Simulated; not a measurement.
# Mo2Na6, a composed functional: a self-consistent calculation at fixed positions

Program: an electronic-structure code (development build), plane waves with its own PAW datasets. The cell is a known structure type with other elements put in, at an estimated volume. It was generated, and needn't be a real material.

## Input

Lengths are in Å, energies in eV and positions fractional. Keys for the starting density, mixing and convergence are left out.

```yaml
crystal:
  lattice:
    - [6.04303113, 0.0, 0.0]
    - [-3.02151557, 5.23342191, 0.0]
    - [0.0, 0.0, 4.84963724]
  atoms:
    - { symbol: Mo, position: [0.3333, 0.6667, 0.25] }
    - { symbol: Mo, position: [0.6666, 0.3333, 0.75] }
    - { symbol: Na, position: [0.8373, 0.6746, 0.25] }
    - { symbol: Na, position: [0.1627, 0.8373, 0.75] }
    - { symbol: Na, position: [0.3254, 0.1627, 0.25] }
    - { symbol: Na, position: [0.1627, 0.3254, 0.75] }
    - { symbol: Na, position: [0.8373, 0.1627, 0.25] }
    - { symbol: Na, position: [0.6746, 0.8373, 0.75] }
kpoints:
  mp_grid: { grid: [4, 4, 4], shift: [0.0, 0.0, 0.0] }
magnetization:
  spin_polarized: false
scf:
  occupations: { method: fermi_dirac }
  lower_state_search: "off"
hamiltonian:
  pseudopotentials: { kind: paw }
  xc:
    exchange: { pbe: { weight: 1.0, kappa: 0.673, mu: 0.1564 } }
    correlation: pbesol
basis:
  ecutwfc: 420
```

## Result

- Free energy: -18705.3961 eV per cell, -2338.1745 eV per atom (its zero depends on the PAW datasets)
- Energy extrapolated to zero smearing: -18705.1832 eV per cell
- Valence electrons: 82
- k-points at the start of the run: 21
- Spin: not polarised

Electrons near each atom are the smooth valence density's integral over a sphere (radii in Å: Mo 1.40, Na 1.40). The spheres may overlap, only waves up to 11 Å⁻¹ are summed, and the values aren't ionic charges.

| Atom | Electrons |
|---|---|
| Mo 1 | 12.35 |
| Mo 2 | 12.35 |
| Na 3 | 8.55 |
| Na 4 | 8.55 |
| Na 5 | 8.55 |
| Na 6 | 8.55 |
| Na 7 | 8.55 |
| Na 8 | 8.55 |

Long-wave Fourier components of the smooth valence density, as its integral over the cell times exp(-iG·r), in electrons:

| h k l | d, Å | Re | Im |
|---|---|---|---|
| 0 1 0 | 5.233 | -2.18 | 0.00 |
| 1 0 0 | 5.233 | -2.19 | 0.00 |
| 1 -1 0 | 5.233 | -2.19 | 0.00 |
| 0 1 1 | 3.557 | 3.97 | 0.00 |
| 0 1 -1 | 3.557 | -3.97 | 0.00 |
| 1 0 1 | 3.557 | -3.97 | 0.00 |
| 1 0 -1 | 3.557 | 3.97 | 0.00 |
| 1 -1 1 | 3.557 | 3.97 | 0.00 |
| 1 -1 -1 | 3.557 | -3.97 | 0.00 |
| 1 -2 0 | 3.022 | 2.02 | 0.00 |
| 1 1 0 | 3.022 | 2.02 | 0.00 |
| 2 -1 0 | 3.022 | 2.02 | 0.01 |
| 0 2 0 | 2.617 | -25.1 | 0.00 |
| 2 0 0 | 2.617 | -25.1 | 0.00 |

This state isn't known to be the ground state.
